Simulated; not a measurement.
# Ni7Tm2B2, PBE: a self-consistent calculation at fixed positions

Program: an electronic-structure code (development build), plane waves with its own PAW datasets. The cell is a crystal's, with a point defect. It was generated, and needn't be a real material.

## Input

Lengths are in Å, energies in eV and positions fractional. Keys for the starting density, mixing and convergence are left out.

```yaml
crystal:
  lattice:
    - [5.03184, -0.033418, 0.024468]
    - [-2.544861, 4.341724, -0.012686]
    - [0.034122, -0.000729, 6.921448]
  atoms:
    - { symbol: Ni, position: [0.651645, 0.343787, 0.993768] }
    - { symbol: Tm, position: [0.995315, 0.017527, 0.017856] }
    - { symbol: Ni, position: [0.498892, 0.991266, 0.274115] }
    - { symbol: Ni, position: [0.493007, 0.491986, 0.282746] }
    - { symbol: Ni, position: [0.007879, 0.501603, 0.280313] }
    - { symbol: Ni, position: [0.989314, 0.477078, 0.705146] }
    - { symbol: Ni, position: [0.490624, 0.505772, 0.721512] }
    - { symbol: Ni, position: [0.496329, 0.991773, 0.717257] }
    - { symbol: B, position: [0.301455, 0.654955, 0.494417] }
    - { symbol: B, position: [0.660784, 0.337535, 0.5023] }
    - { symbol: Tm, position: [0.99523, 0.005421, 0.49874] }
kpoints:
  mp_grid: { grid: [4, 4, 3], shift: [0.5, 0.5, 0.5] }
magnetization:
  spin_polarized: false
scf:
  occupations: { method: fermi_dirac }
  lower_state_search: "off"
hamiltonian:
  pseudopotentials: { kind: paw }
  xc: pbe
basis:
  ecutwfc: 420
```

## Result

- Free energy: -67016.0020 eV per cell, -6092.3638 eV per atom (its zero depends on the PAW datasets)
- Energy extrapolated to zero smearing: -67015.5164 eV per cell
- Valence electrons: 178
- k-points at the start of the run: 24
- Spin: not polarised

Electrons near each atom are the smooth valence density's integral over a sphere (radii in Å: Ni 1.38, Tm 1.40, B 1.15). The spheres may overlap, only waves up to 11 Å⁻¹ are summed, and the values aren't ionic charges.

| Atom | Electrons |
|---|---|
| Ni 1 | 17.74 |
| Tm 2 | 20.84 |
| Ni 3 | 17.87 |
| Ni 4 | 17.95 |
| Ni 5 | 17.97 |
| Ni 6 | 18.07 |
| Ni 7 | 17.87 |
| Ni 8 | 17.89 |
| B 9 | 3.05 |
| B 10 | 2.93 |
| Tm 11 | 20.92 |

Long-wave Fourier components of the smooth valence density, as its integral over the cell times exp(-iG·r), in electrons:

| h k l | d, Å | Re | Im |
|---|---|---|---|
| 0 0 1 | 6.921 | -8.80 | -2.36 |
| 1 -1 0 | 4.375 | -1.76 | -6.57 |
| 0 1 0 | 4.325 | -4.75 | -16.3 |
| 1 0 0 | 4.324 | -4.67 | 11.8 |
| 1 -1 1 | 3.712 | 2.04 | -15.0 |
| 1 -1 -1 | 3.684 | 3.66 | -11.5 |
| 1 0 1 | 3.681 | -4.96 | 9.79 |
| 0 1 -1 | 3.668 | -0.59 | -11.1 |
| 0 1 1 | 3.667 | 2.07 | -15.4 |
| 1 0 -1 | 3.654 | -1.52 | 15.1 |
| 0 0 2 | 3.461 | -28.2 | -5.44 |
| 1 -1 2 | 2.725 | 48.6 | -11.9 |
| 1 0 2 | 2.713 | 46.0 | 7.56 |
| 1 -1 -2 | 2.703 | 44.2 | -13.1 |

This state isn't known to be the ground state.
